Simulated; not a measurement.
# Cl6Br2SbI3, PBE: a self-consistent calculation at fixed positions

Program: an electronic-structure code (development build), plane waves with its own PAW datasets. The cell is strained, with displaced atoms. It was generated, and needn't be a real material.

## Input

Lengths are in Å, energies in eV and positions fractional. Keys for the starting density, mixing and convergence are left out.

```yaml
crystal:
  lattice:
    - [7.366952, 0.088166, 0.00137]
    - [1.238131, 7.259876, 0.049532]
    - [0.980308, 0.195822, 7.773554]
  atoms:
    - { symbol: Cl, position: [0.676301, 0.725354, 0.452827] }
    - { symbol: Cl, position: [0.290685, 0.319069, 0.546252] }
    - { symbol: Cl, position: [0.804279, 0.22813, 0.510938] }
    - { symbol: Cl, position: [0.185699, 0.757244, 0.504793] }
    - { symbol: Br, position: [0.474999, 0.26597, 0.885293] }
    - { symbol: Br, position: [0.460411, 0.760839, 0.073721] }
    - { symbol: Sb, position: [0.000596, 0.484223, 0.516394] }
    - { symbol: I, position: [0.650822, 0.201597, 0.167015] }
    - { symbol: I, position: [0.381625, 0.73964, 0.816119] }
    - { symbol: I, position: [0.986717, 0.967392, 0.973303] }
    - { symbol: Cl, position: [0.10801, 0.49128, 0.209273] }
    - { symbol: Cl, position: [0.897154, 0.558292, 0.837203] }
kpoints:
  mp_grid: { grid: [3, 3, 3], shift: [0.5, 0.0, 0.5] }
magnetization:
  spin_polarized: false
scf:
  occupations: { method: fermi_dirac }
  lower_state_search: "off"
hamiltonian:
  pseudopotentials: { kind: paw }
  xc: pbe
basis:
  ecutwfc: 420
```

## Result

- Free energy: -41068.5466 eV per cell, -3422.3789 eV per atom (its zero depends on the PAW datasets)
- Energy extrapolated to zero smearing: -41068.4751 eV per cell
- Valence electrons: 122
- k-points at the start of the run: 14
- Spin: not polarised

Electrons near each atom are the smooth valence density's integral over a sphere (radii in Å: Cl 1.28, Br 1.40, Sb 1.40, I 1.40). The spheres may overlap, only waves up to 11 Å⁻¹ are summed, and the values aren't ionic charges.

| Atom | Electrons |
|---|---|
| Cl 1 | 6.08 |
| Cl 2 | 6.23 |
| Cl 3 | 6.10 |
| Cl 4 | 6.14 |
| Br 5 | 5.91 |
| Br 6 | 6.29 |
| Sb 7 | 12.92 |
| I 8 | 14.85 |
| I 9 | 15.14 |
| I 10 | 14.91 |
| Cl 11 | 6.16 |
| Cl 12 | 6.10 |

Long-wave Fourier components of the smooth valence density, as its integral over the cell times exp(-iG·r), in electrons:

| h k l | d, Å | Re | Im |
|---|---|---|---|
| 0 0 1 | 7.772 | 5.98 | 5.85 |
| 0 1 0 | 7.241 | -9.29 | 5.03 |
| 1 0 0 | 7.197 | 6.83 | 0.45 |
| 1 0 1 | 5.622 | 2.96 | 2.60 |
| 1 1 0 | 5.620 | 12.6 | 7.45 |
| 0 1 1 | 5.380 | 7.50 | 0.80 |
| 0 1 -1 | 5.219 | 42.2 | 7.17 |
| 1 0 -1 | 4.994 | -25.4 | 2.14 |
| 1 1 1 | 4.827 | 41.0 | 7.51 |
| 1 -1 0 | 4.709 | -25.0 | 7.30 |
| 1 1 -1 | 4.322 | 11.7 | 1.94 |
| 1 -1 1 | 4.134 | 9.93 | 2.40 |
| 1 -1 -1 | 3.929 | 11.5 | -9.67 |
| 0 0 2 | 3.886 | 21.0 | 2.20 |

This state isn't known to be the ground state.
